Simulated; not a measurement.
# GaBaGeH, PBE: a self-consistent calculation at fixed positions

Program: an electronic-structure code (development build), plane waves with its own PAW datasets. The cell matches entry 4124024 of the Crystallography Open Database, at 1.030 times its volume per atom.

## Input

Lengths are in Å, energies in eV and positions fractional. Keys for the starting density, mixing and convergence are left out.

```yaml
crystal:
  lattice:
    - [2.209679, 3.827272, 0.0]
    - [-2.209679, 3.827272, 0.0]
    - [0.0, 0.0, 5.321146]
  atoms:
    - { symbol: Ga, position: [0.6667, 0.6666, 0.5506] }
    - { symbol: Ba, position: [0.0, 0.0, 0.0] }
    - { symbol: Ge, position: [0.3333, 0.3334, 0.4463] }
    - { symbol: H, position: [0.6667, 0.6666, 0.883] }
kpoints:
  mp_grid: { grid: [5, 5, 4], shift: [0.0, 0.0, 0.0] }
magnetization:
  spin_polarized: false
scf:
  occupations: { method: fermi_dirac }
  lower_state_search: "off"
hamiltonian:
  pseudopotentials: { kind: paw }
  xc: pbe
basis:
  ecutwfc: 420
```

## Result

- Free energy: -14045.4174 eV per cell, -3511.3544 eV per atom (its zero depends on the PAW datasets)
- Energy extrapolated to zero smearing: -14045.4133 eV per cell
- Valence electrons: 38
- k-points at the start of the run: 33
- Spin: not polarised

Electrons near each atom are the smooth valence density's integral over a sphere (radii in Å: Ga 1.40, Ba 1.40, Ge 1.40, H 0.66). The spheres may overlap, only waves up to 11 Å⁻¹ are summed, and the values aren't ionic charges.

| Atom | Electrons |
|---|---|
| Ga 1 | 12.05 |
| Ba 2 | 7.34 |
| Ge 3 | 12.89 |
| H 4 | 0.67 |

Long-wave Fourier components of the smooth valence density, as its integral over the cell times exp(-iG·r), in electrons:

| h k l | d, Å | Re | Im |
|---|---|---|---|
| 0 0 1 | 5.321 | -14.9 | 0.09 |
| 0 1 0 | 3.827 | -6.13 | 0.00 |
| 1 0 0 | 3.827 | -6.12 | 0.00 |
| 1 1 0 | 3.827 | -6.12 | 0.00 |
| 0 1 1 | 3.107 | 6.61 | 0.91 |
| 0 1 -1 | 3.107 | 18.2 | 0.99 |
| 1 0 1 | 3.107 | 6.60 | 0.91 |
| 1 0 -1 | 3.107 | 18.2 | 0.99 |
| 1 1 1 | 3.107 | 18.2 | -0.99 |
| 1 1 -1 | 3.107 | 6.60 | -0.91 |
| 0 0 2 | 2.661 | 16.4 | 1.22 |
| 1 2 0 | 2.210 | 17.3 | 0.00 |
| 1 -1 0 | 2.210 | 17.3 | 0.00 |
| 2 1 0 | 2.210 | 17.3 | 0.00 |

This state isn't known to be the ground state.
